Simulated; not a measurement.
# Na5SCoO2, a composed functional: a self-consistent calculation at fixed positions

Program: an electronic-structure code (development build), plane waves with its own PAW datasets. The cell matches entry 1534561 of the Crystallography Open Database, at 0.991 times its volume per atom.

## Input

Lengths are in Å, energies in eV and positions fractional. Keys for the starting density, mixing and convergence are left out.

```yaml
crystal:
  lattice:
    - [4.584385, 0.0, 0.0]
    - [0.0, 4.584385, 0.0]
    - [0.0, 0.0, 8.032172]
  atoms:
    - { symbol: Na, position: [0.0, 0.0, 0.5] }
    - { symbol: S, position: [0.5, 0.5, 0.5] }
    - { symbol: Na, position: [0.0, 0.5, 0.2558] }
    - { symbol: Na, position: [0.5, 0.0, 0.2558] }
    - { symbol: Na, position: [0.0, 0.5, 0.7442] }
    - { symbol: Na, position: [0.5, 0.0, 0.7442] }
    - { symbol: Co, position: [0.0, 0.0, 0.0] }
    - { symbol: O, position: [0.0, 0.0, 0.2187] }
    - { symbol: O, position: [0.0, 0.0, 0.7813] }
kpoints:
  mp_grid: { grid: [3, 3, 1], shift: [0, 0, 0] }
magnetization:
  spin_polarized: false
scf:
  occupations: { method: fermi_dirac, width: 0.0645 }
hamiltonian:
  pseudopotentials: { kind: paw }
  xc:
    exchange: hjs_pbesol
    correlation: pbesol
    exx: { coeff: 0.208, omega: 0.284 }
basis:
  ecutwfc: 420
```

## Result

The hybrid ran on the mesh above. Its free energy and density were then corrected to a 4×4×3 mesh, by adding the change that a PBEsol run showed between the two meshes.

- Free energy: -14509.3538 eV per cell, -1612.1504 eV per atom (its zero depends on the PAW datasets)
- Valence electrons: 80
- k-points at the start of the run: 3
- Spin: not polarised

Electrons near each atom are the smooth valence density's integral over a sphere (radii in Å: Na 1.40, S 1.32, Co 1.39, O 0.95). The spheres may overlap, only waves up to 11 Å⁻¹ are summed, and the values aren't ionic charges.

| Atom | Electrons |
|---|---|
| Na 1 | 8.40 |
| S 2 | 5.26 |
| Na 3 | 8.38 |
| Na 4 | 8.38 |
| Na 5 | 8.38 |
| Na 6 | 8.38 |
| Co 7 | 17.40 |
| O 8 | 5.70 |
| O 9 | 5.70 |

Long-wave Fourier components of the smooth valence density, as its integral over the cell times exp(-iG·r), in electrons:

| h k l | d, Å | Re | Im |
|---|---|---|---|
| 0 0 1 | 8.032 | 3.31 | 0.00 |
| 0 1 0 | 4.584 | 28.9 | 0.00 |
| 1 0 0 | 4.584 | 28.9 | 0.00 |
| 0 0 2 | 4.016 | -13.5 | 0.00 |
| 0 1 1 | 3.982 | 12.8 | 0.00 |
| 0 1 -1 | 3.982 | 12.8 | 0.00 |
| 1 0 1 | 3.982 | 12.8 | 0.00 |
| 1 0 -1 | 3.982 | 12.8 | 0.00 |
| 1 1 0 | 3.242 | 4.95 | 0.00 |
| 1 -1 0 | 3.242 | 4.95 | 0.00 |
| 0 1 2 | 3.021 | 8.09 | 0.00 |
| 0 1 -2 | 3.021 | 8.09 | 0.00 |
| 1 0 2 | 3.021 | 8.09 | 0.00 |
| 1 0 -2 | 3.021 | 8.09 | 0.00 |

This state isn't known to be the ground state.
